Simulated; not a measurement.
# F2O2Cl2Pb4, LDA: a self-consistent calculation at fixed positions

Program: an electronic-structure code (development build), plane waves with its own PAW datasets. The cell matches entry 1529571 of the Crystallography Open Database, at 1.013 times its volume per atom.

## Input

Lengths are in Å, energies in eV and positions fractional. Keys for the starting density, mixing and convergence are left out.

```yaml
crystal:
  lattice:
    - [-5.77621927, 0.0, 0.0]
    - [0.0, -2.8754568, 6.29679299]
    - [0.0, 2.8754568, 6.29679299]
  atoms:
    - { symbol: F, position: [0.5, 0.25, 0.25] }
    - { symbol: F, position: [0.5, 0.75, 0.75] }
    - { symbol: O, position: [0.0, 0.25, 0.25] }
    - { symbol: O, position: [0.0, 0.75, 0.75] }
    - { symbol: Cl, position: [0.7773, 0.25, 0.75] }
    - { symbol: Cl, position: [0.2227, 0.75, 0.25] }
    - { symbol: Pb, position: [0.77954, 0.89651, 0.39651] }
    - { symbol: Pb, position: [0.22046, 0.39651, 0.89651] }
    - { symbol: Pb, position: [0.77954, 0.60349, 0.10349] }
    - { symbol: Pb, position: [0.22046, 0.10349, 0.60349] }
kpoints:
  mp_grid: { grid: [3, 4, 4], shift: [0.0, 0.0, 0.0] }
magnetization:
  spin_polarized: false
scf:
  occupations: { method: fermi_dirac, width: 0.0172 }
  lower_state_search: "off"
hamiltonian:
  pseudopotentials: { kind: paw }
  xc: lda
basis:
  ecutwfc: 420
```

## Result

- Free energy: -51200.2973 eV per cell, -5120.0297 eV per atom (its zero depends on the PAW datasets)
- Energy extrapolated to zero smearing: -51200.2973 eV per cell
- Valence electrons: 96
- k-points at the start of the run: 14
- Spin: not polarised

Electrons near each atom are the smooth valence density's integral over a sphere (radii in Å: F 0.96, O 0.95, Cl 1.28, Pb 1.40). The spheres may overlap, only waves up to 11 Å⁻¹ are summed, and the values aren't ionic charges.

| Atom | Electrons |
|---|---|
| F 1 | 6.65 |
| F 2 | 6.65 |
| O 3 | 5.60 |
| O 4 | 5.60 |
| Cl 5 | 6.13 |
| Cl 6 | 6.13 |
| Pb 7 | 11.87 |
| Pb 8 | 11.87 |
| Pb 9 | 11.87 |
| Pb 10 | 11.87 |

Long-wave Fourier components of the smooth valence density, as its integral over the cell times exp(-iG·r), in electrons:

| h k l | d, Å | Re | Im |
|---|---|---|---|
| 0 1 1 | 6.297 | -25.0 | 0.00 |
| 1 0 0 | 5.776 | 8.41 | 0.00 |
| 1 1 1 | 4.257 | 1.69 | 0.00 |
| 1 -1 -1 | 4.257 | 1.69 | 0.00 |
| 1 0 1 | 3.877 | 12.8 | 0.00 |
| 1 0 -1 | 3.877 | -12.8 | 0.00 |
| 1 1 0 | 3.877 | -12.8 | 0.00 |
| 1 -1 0 | 3.877 | 12.8 | 0.00 |
| 0 2 2 | 3.148 | 1.12 | 0.00 |
| 1 1 2 | 2.924 | -33.1 | 0.00 |
| 1 -1 -2 | 2.924 | 33.1 | 0.00 |
| 1 2 1 | 2.924 | 33.1 | 0.00 |
| 1 -2 -1 | 2.924 | -33.1 | 0.00 |
| 2 0 0 | 2.888 | -13.5 | 0.00 |

This state isn't known to be the ground state.
